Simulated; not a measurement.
# S4Al2Cu2, r2SCAN +U: a self-consistent calculation at fixed positions

Program: an electronic-structure code (development build), plane waves with its own PAW datasets. The cell matches entry 1542201 of the Crystallography Open Database, at 1.043 times its volume per atom.

## Input

Lengths are in Å, energies in eV and positions fractional. Keys for the starting density, mixing and convergence are left out.

```yaml
crystal:
  lattice:
    - [-2.69385772, 2.69385772, 5.28426157]
    - [2.69385772, -2.69385772, 5.28426157]
    - [2.69385772, 2.69385772, -5.28426157]
  atoms:
    - { symbol: S, position: [0.375, 0.395, 0.52] }
    - { symbol: S, position: [0.605, 0.125, 0.98] }
    - { symbol: S, position: [0.875, 0.855, 0.48] }
    - { symbol: S, position: [0.145, 0.625, 0.02] }
    - { symbol: Al, position: [0.5, 0.5, 0.0] }
    - { symbol: Al, position: [0.25, 0.75, 0.5] }
    - { symbol: Cu, position: [0.0, 0.0, 0.0] }
    - { symbol: Cu, position: [0.75, 0.25, 0.5] }
kpoints:
  mp_grid: { grid: [4, 4, 5], shift: [0.5, 0.5, 0.0] }
magnetization:
  spin_polarized: true
scf:
  occupations: { method: fermi_dirac, width: 0.0437 }
hamiltonian:
  pseudopotentials: { kind: paw }
  xc: r2scan
  hubbard:
    projectors: all-electron-ortho-atomic
    sites: [{ species: Cu, l: d, u_eff: 1.94 }]
basis:
  ecutwfc: 500
```

## Result

- Free energy: -17973.9317 eV per cell, -2246.7415 eV per atom (its zero depends on the PAW datasets)
- Energy extrapolated to zero smearing: -17973.9317 eV per cell
- Valence electrons: 68
- k-points at the start of the run: 26
- Spin: collinear, with every site's spin moment under 0.01 μB

Electrons near each atom are the smooth valence density's integral over a sphere (radii in Å: S 1.32, Al 1.40, Cu 1.40). The spheres may overlap, only waves up to 11 Å⁻¹ are summed, and the values aren't ionic charges.

| Atom | Electrons |
|---|---|
| S 1 | 5.55 |
| S 2 | 5.55 |
| S 3 | 5.55 |
| S 4 | 5.55 |
| Al 5 | 2.48 |
| Al 6 | 2.48 |
| Cu 7 | 18.58 |
| Cu 8 | 18.58 |

Long-wave Fourier components of the smooth valence density, as its integral over the cell times exp(-iG·r), in electrons:

| h k l | d, Å | Re | Im |
|---|---|---|---|
| 0 1 0 | 4.800 | 14.7 | -14.7 |
| 0 1 -1 | 4.800 | 14.7 | 14.7 |
| 1 0 0 | 4.800 | 14.7 | 14.7 |
| 1 0 -1 | 4.800 | 14.7 | -14.7 |
| 0 2 -1 | 3.090 | 30.6 | -11.1 |
| 1 1 0 | 3.090 | 30.6 | 11.1 |
| 1 1 -2 | 3.090 | 30.6 | 11.1 |
| 2 0 -1 | 3.090 | 30.6 | -11.1 |
| 1 2 -2 | 2.949 | 14.6 | -14.6 |
| 1 2 -1 | 2.949 | 14.6 | 14.6 |
| 2 1 -2 | 2.949 | 14.6 | 14.6 |
| 2 1 -1 | 2.949 | 14.6 | -14.6 |
| 1 -1 1 | 2.694 | 19.9 | 0.00 |
| 1 -1 -1 | 2.694 | 19.9 | 0.00 |

This state isn't known to be the ground state.
